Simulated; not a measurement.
# O2N2H4, a composed functional: a self-consistent calculation at fixed positions

Program: an electronic-structure code (development build), plane waves with its own PAW datasets. The system is an isolated atom, molecule or cluster in a periodic box.

## Input

Lengths are in Å, energies in eV and positions fractional. Keys for the starting density, mixing and convergence are left out.

```yaml
crystal:
  lattice:
    - [14.367782, 0.0, 0.0]
    - [0.0, 13.467834, 0.0]
    - [0.0, 0.0, 13.515546]
  atoms:
    - { symbol: O, position: [0.505082533, 0.575623845, 0.520416893] }
    - { symbol: O, position: [0.507060538, 0.520975519, 0.598724297] }
    - { symbol: "N", position: [0.559315495, 0.440592552, 0.582922182] }
    - { symbol: "N", position: [0.42618673, 0.55528578, 0.47228755] }
    - { symbol: H, position: [0.530434957, 0.402697285, 0.526326992] }
    - { symbol: H, position: [0.622526285, 0.458712198, 0.569116937] }
    - { symbol: H, position: [0.377473715, 0.597302715, 0.507089603] }
    - { symbol: H, position: [0.428396126, 0.585997601, 0.401275703] }
kpoints:
  mp_grid: { grid: [1, 1, 1], shift: [0, 0, 0] }
magnetization:
  spin_polarized: false
scf:
  occupations: { method: fermi_dirac }
hamiltonian:
  pseudopotentials: { kind: paw }
  xc: { exchange: pbe, correlation: pbe, exx: { coeff: 0.401 } }
total_charge: 1
basis:
  ecutwfc: 420
```

## Result

- Free energy: -1950.2723 eV per cell, -243.7840 eV per atom (its zero depends on the PAW datasets)
- Valence electrons: 25
- k-points at the start of the run: 1
- Spin: not polarised

Electrons near each atom are the smooth valence density's integral over a sphere (radii in Å: O 0.95, N 1.02, H 0.66). The spheres may overlap, only waves up to 11 Å⁻¹ are summed, and the values aren't ionic charges.

| Atom | Electrons |
|---|---|
| O 1 | 6.14 |
| O 2 | 6.21 |
| N 3 | 5.67 |
| N 4 | 5.58 |
| H 5 | 0.98 |
| H 6 | 1.07 |
| H 7 | 0.95 |
| H 8 | 0.89 |

Long-wave Fourier components of the smooth valence density, as its integral over the cell times exp(-iG·r), in electrons:

| h k l | d, Å | Re | Im |
|---|---|---|---|
| 1 0 0 | 14.368 | -23.2 | -0.12 |
| 0 0 1 | 13.515 | -22.4 | 5.85 |
| 0 1 0 | 13.468 | -22.8 | 3.44 |
| 1 0 1 | 9.844 | 19.0 | -5.25 |
| 1 0 -1 | 9.844 | 22.6 | 5.99 |
| 1 1 0 | 9.826 | 23.1 | -3.19 |
| 1 -1 0 | 9.826 | 19.3 | 3.30 |
| 0 1 1 | 9.540 | 21.1 | -8.91 |
| 0 1 -1 | 9.540 | 19.7 | 2.13 |
| 1 1 1 | 7.948 | -19.6 | 8.37 |
| 1 1 -1 | 7.948 | -21.7 | -2.56 |
| 1 -1 1 | 7.948 | -15.0 | 1.66 |
| 1 -1 -1 | 7.948 | -19.5 | -8.63 |
| 2 0 0 | 7.184 | 18.6 | -0.04 |

This state isn't known to be the ground state.
